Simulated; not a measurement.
# W4Ga8, revPBE: a self-consistent calculation at fixed positions

Program: an electronic-structure code (development build), plane waves with its own PAW datasets. The cell is a known structure type with other elements put in, at an estimated volume. It was generated, and needn't be a real material.

## Input

Lengths are in Å, energies in eV and positions fractional. Keys for the starting density, mixing and convergence are left out.

```yaml
crystal:
  lattice:
    - [5.434301, 0.0, 0.0]
    - [0.0, 3.024247, 0.0]
    - [0.0, 0.0, 12.171382]
  atoms:
    - { symbol: W, position: [0.5414, 0.0, 0.9851] }
    - { symbol: W, position: [0.4586, 0.5, 0.4851] }
    - { symbol: W, position: [0.9005, 0.5, 0.0] }
    - { symbol: W, position: [0.0995, 0.0, 0.5] }
    - { symbol: Ga, position: [0.2941, 0.5, 0.0965] }
    - { symbol: Ga, position: [0.7059, 0.0, 0.5965] }
    - { symbol: Ga, position: [0.3559, 0.0, 0.3449] }
    - { symbol: Ga, position: [0.6441, 0.5, 0.8449] }
    - { symbol: Ga, position: [0.8517, 0.5, 0.3893] }
    - { symbol: Ga, position: [0.1483, 0.0, 0.8893] }
    - { symbol: Ga, position: [0.8002, 0.0, 0.14] }
    - { symbol: Ga, position: [0.1998, 0.5, 0.64] }
kpoints:
  mp_grid: { grid: [4, 6, 2], shift: [0.0, 0.0, 0.0] }
magnetization:
  spin_polarized: false
scf:
  occupations: { method: fermi_dirac }
  lower_state_search: "off"
hamiltonian:
  pseudopotentials: { kind: paw }
  xc: revpbe
basis:
  ecutwfc: 420
```

## Result

- Free energy: -71855.6752 eV per cell, -5987.9729 eV per atom (its zero depends on the PAW datasets)
- Energy extrapolated to zero smearing: -71855.5641 eV per cell
- Valence electrons: 160
- k-points at the start of the run: 24
- Spin: not polarised

Electrons near each atom are the smooth valence density's integral over a sphere (radii in Å: W 1.40, Ga 1.40). The spheres may overlap, only waves up to 11 Å⁻¹ are summed, and the values aren't ionic charges.

| Atom | Electrons |
|---|---|
| W 1 | 13.44 |
| W 2 | 13.44 |
| W 3 | 13.41 |
| W 4 | 13.41 |
| Ga 5 | 12.44 |
| Ga 6 | 12.44 |
| Ga 7 | 12.59 |
| Ga 8 | 12.59 |
| Ga 9 | 12.44 |
| Ga 10 | 12.44 |
| Ga 11 | 12.60 |
| Ga 12 | 12.60 |

Long-wave Fourier components of the smooth valence density, as its integral over the cell times exp(-iG·r), in electrons:

| h k l | d, Å | Re | Im |
|---|---|---|---|
| 0 0 2 | 6.086 | 46.4 | 4.30 |
| 1 0 0 | 5.434 | -3.21 | 0.00 |
| 1 0 1 | 4.962 | 0.54 | 10.5 |
| 1 0 -1 | 4.962 | -0.54 | 10.5 |
| 1 0 2 | 4.053 | 1.06 | -4.31 |
| 1 0 -2 | 4.053 | 1.06 | 4.31 |
| 1 0 3 | 3.251 | -0.15 | -4.72 |
| 1 0 -3 | 3.251 | 0.15 | -4.72 |
| 0 0 4 | 3.043 | -32.1 | -5.88 |
| 0 1 1 | 2.935 | 0.34 | -5.54 |
| 0 1 -1 | 2.935 | 0.34 | 5.54 |
| 2 0 0 | 2.717 | -21.8 | 0.00 |
| 1 0 4 | 2.655 | -4.38 | 11.2 |
| 1 0 -4 | 2.655 | -4.38 | -11.2 |

This state isn't known to be the ground state.
